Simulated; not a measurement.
# CuIBi, revPBE with spin-orbit coupling: a self-consistent calculation at fixed positions

Program: an electronic-structure code (development build), plane waves with its own PAW datasets. The cell is a known structure type with other elements put in, at an estimated volume. It was generated, and needn't be a real material.

## Input

Lengths are in Å, energies in eV and positions fractional. Keys for the starting density, mixing and convergence are left out.

```yaml
crystal:
  lattice:
    - [4.126167, 0.0, 0.0]
    - [-2.063083, 3.573369, 0.0]
    - [0.0, 0.0, 6.489266]
  atoms:
    - { symbol: Cu, position: [0.6667, 0.3333, 0.4227], spin: 1, spin_axis: [0.0, 0.0, 1.0] }
    - { symbol: I, position: [0.3333, 0.6667, 0.7214] }
    - { symbol: Bi, position: [0.0, 0.0, 0.0] }
kpoints:
  mp_grid: { grid: [5, 5, 3], shift: [0.0, 0.0, 0.0] }
magnetization:
  noncollinear: true
  spin_orbit: true
scf:
  occupations: { method: fermi_dirac, width: 0.0137 }
hamiltonian:
  pseudopotentials: { kind: paw_fr }
  xc: revpbe
basis:
  ecutwfc: 420
```

## Result

- Free energy: -26598.8775 eV per cell, -8866.2925 eV per atom (its zero depends on the PAW datasets)
- Energy extrapolated to zero smearing: -26598.8762 eV per cell
- Valence electrons: 51
- k-points at the start of the run: 40
- Spin: spinor wavefunctions, with every site's spin moment under 0.01 μB

Electrons near each atom are the smooth valence density's integral over a sphere (radii in Å: Cu 1.40, I 1.40, Bi 1.40). The spheres may overlap, only waves up to 11 Å⁻¹ are summed, and the values aren't ionic charges.

| Atom | Electrons |
|---|---|
| Cu 1 | 17.98 |
| I 2 | 15.13 |
| Bi 3 | 12.82 |

Long-wave Fourier components of the smooth valence density, as its integral over the cell times exp(-iG·r), in electrons:

| h k l | d, Å | Re | Im |
|---|---|---|---|
| 0 0 1 | 6.489 | -5.65 | 6.30 |
| 1 0 0 | 3.573 | -4.26 | 3.55 |
| 0 1 0 | 3.573 | -4.26 | -3.55 |
| 1 -1 0 | 3.573 | -4.28 | -3.55 |
| 0 0 2 | 3.245 | 6.96 | 8.63 |
| 1 0 1 | 3.130 | 30.6 | -11.4 |
| 1 0 -1 | 3.130 | 0.83 | -8.07 |
| 0 1 1 | 3.130 | 0.83 | 8.07 |
| 0 1 -1 | 3.130 | 30.6 | 11.4 |
| 1 -1 1 | 3.130 | 0.84 | 8.07 |
| 1 -1 -1 | 3.130 | 30.6 | 11.4 |
| 0 1 2 | 2.402 | 17.8 | -16.8 |
| 0 1 -2 | 2.402 | -5.57 | -9.04 |
| 1 0 2 | 2.402 | -5.57 | 9.04 |

This state isn't known to be the ground state.
